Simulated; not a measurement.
# Nd2P2, LDA: a self-consistent calculation at fixed positions

Program: an electronic-structure code (development build), plane waves with its own PAW datasets. The cell is a known structure type with other elements put in, at an estimated volume, with no exact symmetry. It was generated, and needn't be a real material.

## Input

Lengths are in Å, energies in eV and positions fractional. Keys for the starting density, mixing and convergence are left out.

```yaml
crystal:
  lattice:
    - [-2.92085, 5.853019, 2.776224]
    - [2.842191, -0.062944, 2.823453]
    - [2.754464, 2.830925, 0.024783]
  atoms:
    - { symbol: Nd, position: [0.975582, 0.990871, 0.015017], spin: 1.8, spin_axis: [0.0, 0.0, 1.0] }
    - { symbol: Nd, position: [0.578316, 0.533296, 0.892125], spin: 1.8, spin_axis: [1.0, 0.0, 0.0] }
    - { symbol: P, position: [0.246003, 0.779953, 0.537228] }
    - { symbol: P, position: [0.750818, 0.279048, 0.468031] }
kpoints:
  mp_grid: { grid: [3, 5, 6], shift: [0.0, 0.0, 0.0] }
magnetization:
  noncollinear: true
  spin_orbit: false
scf:
  occupations: { method: fermi_dirac }
hamiltonian:
  pseudopotentials: { kind: paw }
  xc: lda
basis:
  ecutwfc: 420
```

## Result

The moments were held by a constraint that the input above leaves out: spin_locking {"lock_directions": true}.

- Free energy: -15743.3515 eV per cell, -3935.8379 eV per atom (its zero depends on the PAW datasets)
- Energy extrapolated to zero smearing: -15743.0115 eV per cell
- Valence electrons: 38
- k-points at the start of the run: 46
- Spin: spinor wavefunctions
- Total spin moment of the cell: about (3.1, 0.0, 3.1) μB

Electrons near each atom are the smooth valence density's integral over a sphere (radii in Å: Nd 1.40, P 1.39). The spheres may overlap, only waves up to 11 Å⁻¹ are summed, and the values aren't ionic charges. The spin moments are the program's own, under a smooth weight round each atom that overlaps its neighbours', so an atom can show some of a neighbour's spin and they needn't add up to the total.

| Atom | Electrons | Spin moment (x, y, z), μB |
|---|---|---|
| Nd 1 | 11.71 | 0.01, 0.00, 2.84 |
| Nd 2 | 11.80 | 2.84, 0.00, 0.01 |
| P 3 | 4.35 | -0.05, 0.00, -0.07 |
| P 4 | 5.08 | 0.00, 0.00, 0.00 |

Long-wave Fourier components of the smooth valence density, as the integral over the cell of the density times exp(-iG·r), in electrons:

| h k l | d, Å | Re | Im |
|---|---|---|---|
| 1 0 0 | 6.607 | 1.37 | 7.30 |
| 1 0 1 | 3.421 | 1.09 | -1.04 |
| 0 1 0 | 3.416 | 0.14 | 1.97 |
| 0 1 1 | 3.378 | -0.16 | -3.41 |
| 1 -1 0 | 3.341 | 10.1 | -2.30 |
| 2 0 0 | 3.304 | 6.56 | -4.03 |
| 1 1 1 | 3.246 | 10.2 | 1.50 |
| 0 0 1 | 3.207 | 8.49 | 3.88 |
| 2 0 1 | 2.892 | 15.4 | -0.51 |
| 1 -1 -1 | 2.816 | 12.3 | -3.07 |
| 1 1 0 | 2.799 | 13.4 | -3.13 |
| 2 -1 0 | 2.680 | 1.38 | 5.21 |
| 2 1 1 | 2.599 | 0.93 | 3.93 |
| 1 0 -1 | 2.542 | 2.47 | 5.93 |

An open f shell has many self-consistent states, and a run often ends in a higher one.
